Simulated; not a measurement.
# Pd3LuB, a composed functional: a self-consistent calculation at fixed positions

Program: an electronic-structure code (development build), plane waves with its own PAW datasets. The cell is strained, with displaced atoms. It was generated, and needn't be a real material.

## Input

Lengths are in Å, energies in eV and positions fractional. Keys for the starting density, mixing and convergence are left out.

```yaml
crystal:
  lattice:
    - [4.110435, -0.066173, -0.019599]
    - [-0.066173, 4.175226, 0.001709]
    - [-0.019599, 0.001709, 4.272414]
  atoms:
    - { symbol: Pd, position: [0.998326, 0.515098, 0.465097] }
    - { symbol: Pd, position: [0.514767, 0.983946, 0.487257] }
    - { symbol: Pd, position: [0.484317, 0.505201, 0.982415] }
    - { symbol: Lu, position: [0.000211, 0.005391, 0.991776] }
    - { symbol: B, position: [0.480554, 0.510354, 0.486165] }
kpoints:
  mp_grid: { grid: [5, 4, 4], shift: [0.0, 0.0, 0.5] }
magnetization:
  spin_polarized: false
scf:
  occupations: { method: gaussian, width: 0.0198 }
  lower_state_search: "off"
hamiltonian:
  pseudopotentials: { kind: paw }
  xc: { exchange: b88, correlation: lyp }
basis:
  ecutwfc: 420
```

## Result

- Free energy: -35877.2370 eV per cell, -7175.4474 eV per atom (its zero depends on the PAW datasets)
- Energy extrapolated to zero smearing: -35877.2364 eV per cell
- Valence electrons: 82
- k-points at the start of the run: 40
- Spin: not polarised

Electrons near each atom are the smooth valence density's integral over a sphere (radii in Å: Pd 1.40, Lu 1.40, B 1.15). The spheres may overlap, only waves up to 11 Å⁻¹ are summed, and the values aren't ionic charges.

| Atom | Electrons |
|---|---|
| Pd 1 | 17.70 |
| Pd 2 | 17.67 |
| Pd 3 | 17.60 |
| Lu 4 | 22.92 |
| B 5 | 3.42 |

Long-wave Fourier components of the smooth valence density, as its integral over the cell times exp(-iG·r), in electrons:

| h k l | d, Å | Re | Im |
|---|---|---|---|
| 0 0 1 | 4.272 | 4.09 | -1.83 |
| 0 1 0 | 4.174 | 3.81 | 2.71 |
| 1 0 0 | 4.109 | 3.97 | -0.21 |
| 0 1 1 | 2.986 | 6.96 | -1.24 |
| 0 1 -1 | 2.985 | 6.29 | -3.85 |
| 1 -1 0 | 2.976 | 6.98 | 3.37 |
| 1 0 -1 | 2.975 | 6.87 | -0.28 |
| 1 0 1 | 2.948 | 7.28 | -4.05 |
| 1 1 0 | 2.882 | 6.73 | 1.11 |
| 1 -1 -1 | 2.450 | 42.5 | -3.91 |
| 1 -1 1 | 2.434 | 41.8 | 5.22 |
| 1 1 -1 | 2.396 | 41.5 | -5.15 |
| 1 1 1 | 2.383 | 41.5 | 3.84 |
| 0 0 2 | 2.136 | 37.2 | 8.01 |

This state isn't known to be the ground state.
